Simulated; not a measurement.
# F2O2KCu, HSE06: a self-consistent calculation at fixed positions

Program: an electronic-structure code (development build), plane waves with its own PAW datasets. The cell is a known structure type with other elements put in, then strained and with its atoms displaced. It was generated, and needn't be a real material.

## Input

Lengths are in Å, energies in eV and positions fractional. Keys for the starting density, mixing and convergence are left out.

```yaml
crystal:
  lattice:
    - [1.217387, -3.739577, 0.004305]
    - [0.011811, 2.077849, -3.385991]
    - [5.364136, 3.835139, 0.03249]
  atoms:
    - { symbol: F, position: [0.345485, 0.644503, 0.077165], spin: 0.0 }
    - { symbol: F, position: [0.630628, 0.34637, 0.919535], spin: 0.0 }
    - { symbol: O, position: [0.095916, 0.89245, 0.316177], spin: 0.0 }
    - { symbol: O, position: [0.900316, 0.108973, 0.687547], spin: 0.0 }
    - { symbol: K, position: [0.477409, 0.515236, 0.490256], spin: 0.0 }
    - { symbol: Cu, position: [0.016545, 0.021819, 0.993188], spin: 1.0 }
kpoints:
  mp_grid: { grid: [3, 3, 2], shift: [0, 0, 0] }
magnetization:
  spin_polarized: true
scf:
  occupations: { method: cold, width: 0.2219 }
hamiltonian:
  pseudopotentials: { kind: paw }
  xc: hse06
basis:
  ecutwfc: 420
```

## Result

The hybrid ran on the mesh above. Its free energy and density were then corrected to a 5×5×3 mesh, by adding the change that a PBE run showed between the two meshes.

- Free energy: -10905.7246 eV per cell, -1817.6208 eV per atom (its zero depends on the PAW datasets)
- Valence electrons: 54
- k-points at the start of the run: 10
- Spin: collinear
- Total spin moment of the cell: about 4.0 μB

Electrons near each atom are the smooth valence density's integral over a sphere (radii in Å: F 0.96, O 0.95, K 1.40, Cu 1.40). The spheres may overlap, only waves up to 11 Å⁻¹ are summed, and the values aren't ionic charges. The spin moments are the program's own, from other spheres that don't overlap.

| Atom | Electrons | Spin moment, μB |
|---|---|---|
| F 1 | 6.66 | 0.20 |
| F 2 | 6.66 | 0.23 |
| O 3 | 5.32 | 1.18 |
| O 4 | 5.34 | 1.14 |
| K 5 | 7.95 | 0.03 |
| Cu 6 | 18.31 | 0.88 |

Long-wave Fourier components of the smooth valence density, as its integral over the cell times exp(-iG·r), in electrons:

| h k l | d, Å | Re | Im |
|---|---|---|---|
| 0 0 1 | 6.180 | 17.3 | 0.46 |
| 0 1 0 | 3.387 | 9.50 | -1.73 |
| 1 -1 -1 | 3.365 | 8.78 | -1.21 |
| 1 0 0 | 3.355 | 9.76 | -2.81 |
| 0 1 1 | 3.232 | 21.0 | -1.68 |
| 1 -1 0 | 3.205 | 19.5 | 1.66 |
| 1 0 -1 | 3.203 | 19.8 | -1.82 |
| 0 0 2 | 3.090 | 19.8 | 2.14 |
| 0 1 -1 | 2.763 | 1.54 | -3.44 |
| 1 -1 -2 | 2.756 | 1.16 | -0.75 |
| 1 0 1 | 2.746 | 1.69 | -0.73 |
| 0 1 2 | 2.527 | 5.04 | -0.39 |
| 1 0 -2 | 2.513 | 4.38 | -2.67 |
| 1 -1 1 | 2.510 | 3.86 | -0.12 |

This state isn't known to be the ground state.
